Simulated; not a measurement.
# Tb2Ga12Nb12Si, PBE: a self-consistent calculation at fixed positions

Program: an electronic-structure code (development build), plane waves with its own PAW datasets. The cell is a crystal's, with a point defect. It was generated, and needn't be a real material.

## Input

Lengths are in Å, energies in eV and positions fractional. Keys for the starting density, mixing and convergence are left out.

```yaml
crystal:
  lattice:
    - [8.070809, 4.645787, -0.04123]
    - [-2.695645, 4.655097, 0.003639]
    - [2.650977, 4.636164, 8.743341]
  atoms:
    - { symbol: Tb, position: [0.996622, 0.003088, 0.996517] }
    - { symbol: Tb, position: [0.4914, 0.509186, 0.997064] }
    - { symbol: Ga, position: [0.40979, 0.747326, 0.505326] }
    - { symbol: Ga, position: [0.919713, 0.239491, 0.49617] }
    - { symbol: Ga, position: [0.085666, 0.74436, 0.498734] }
    - { symbol: Ga, position: [0.587206, 0.263466, 0.49422] }
    - { symbol: Ga, position: [0.176885, 0.493772, 0.999735] }
    - { symbol: Ga, position: [0.674954, 0.991098, 0.998276] }
    - { symbol: Ga, position: [0.32694, 0.00335, 0.001893] }
    - { symbol: Ga, position: [0.837385, 0.483329, 0.00128] }
    - { symbol: Ga, position: [0.171665, 0.166706, 0.657601] }
    - { symbol: Ga, position: [0.679983, 0.674088, 0.665237] }
    - { symbol: Ga, position: [0.331689, 0.334207, 0.341643] }
    - { symbol: Ga, position: [0.829716, 0.822445, 0.342044] }
    - { symbol: Nb, position: [0.384544, 0.871904, 0.75217] }
    - { symbol: Nb, position: [0.871504, 0.363098, 0.757033] }
    - { symbol: Nb, position: [0.380775, 0.370876, 0.750218] }
    - { symbol: Nb, position: [0.876338, 0.880063, 0.757508] }
    - { symbol: Nb, position: [0.128647, 0.615456, 0.753675] }
    - { symbol: Nb, position: [0.628453, 0.129279, 0.747944] }
    - { symbol: Nb, position: [0.383721, 0.863385, 0.241285] }
    - { symbol: Nb, position: [0.88065, 0.372607, 0.248983] }
    - { symbol: Nb, position: [0.133366, 0.112425, 0.246693] }
    - { symbol: Nb, position: [0.634324, 0.624306, 0.240217] }
    - { symbol: Nb, position: [0.125316, 0.636156, 0.242726] }
    - { symbol: Nb, position: [0.634036, 0.130014, 0.240806] }
    - { symbol: Si, position: [0.111834, 0.4042, 0.479431] }
kpoints:
  mp_grid: { grid: [2, 4, 2], shift: [0.5, 0.5, 0.5] }
magnetization:
  spin_polarized: false
scf:
  occupations: { method: fermi_dirac }
  lower_state_search: "off"
hamiltonian:
  pseudopotentials: { kind: paw }
  xc: pbe
basis:
  ecutwfc: 420
```

## Result

- Free energy: -120532.1185 eV per cell, -4464.1525 eV per atom (its zero depends on the PAW datasets)
- Energy extrapolated to zero smearing: -120531.0704 eV per cell
- Valence electrons: 354
- k-points at the start of the run: 8
- Spin: not polarised

Electrons near each atom are the smooth valence density's integral over a sphere (radii in Å: Tb 1.40, Ga 1.40, Nb 1.40, Si 1.40). The spheres may overlap, only waves up to 11 Å⁻¹ are summed, and the values aren't ionic charges.

| Atom | Electrons |
|---|---|
| Tb 1 | 16.96 |
| Tb 2 | 16.96 |
| Ga 3 | 12.26 |
| Ga 4 | 12.85 |
| Ga 5 | 12.84 |
| Ga 6 | 12.29 |
| Ga 7 | 12.53 |
| Ga 8 | 12.61 |
| Ga 9 | 12.58 |
| Ga 10 | 12.58 |
| Ga 11 | 12.46 |
| Ga 12 | 12.22 |
| Ga 13 | 12.64 |
| Ga 14 | 12.17 |
| Nb 15 | 11.73 |
| Nb 16 | 11.83 |
| Nb 17 | 11.78 |
| Nb 18 | 11.75 |
| Nb 19 | 11.70 |
| Nb 20 | 11.77 |
| Nb 21 | 11.73 |
| Nb 22 | 11.75 |
| Nb 23 | 11.78 |
| Nb 24 | 11.77 |
| Nb 25 | 11.98 |
| Nb 26 | 11.72 |
| Si 27 | 5.40 |

Long-wave Fourier components of the smooth valence density, as its integral over the cell times exp(-iG·r), in electrons:

| h k l | d, Å | Re | Im |
|---|---|---|---|
| 0 0 1 | 8.762 | 9.90 | 0.05 |
| 1 0 0 | 8.254 | 3.54 | -1.85 |
| 1 0 1 | 8.193 | -3.41 | 0.89 |
| 0 1 1 | 5.144 | 4.32 | 2.94 |
| 0 1 0 | 5.141 | -2.60 | -1.66 |
| 1 0 -1 | 4.968 | -1.66 | 3.11 |
| 1 0 2 | 4.929 | 2.06 | -1.98 |
| 1 -1 0 | 4.663 | -7.46 | 6.46 |
| 2 0 1 | 4.656 | -11.2 | 6.20 |
| 1 1 1 | 4.653 | -6.97 | -1.69 |
| 0 0 2 | 4.381 | -13.5 | 0.32 |
| 2 0 0 | 4.127 | 0.82 | 2.05 |
| 1 -1 -1 | 4.126 | 8.51 | 0.90 |
| 1 1 0 | 4.115 | 8.16 | 0.26 |

This state isn't known to be the ground state.
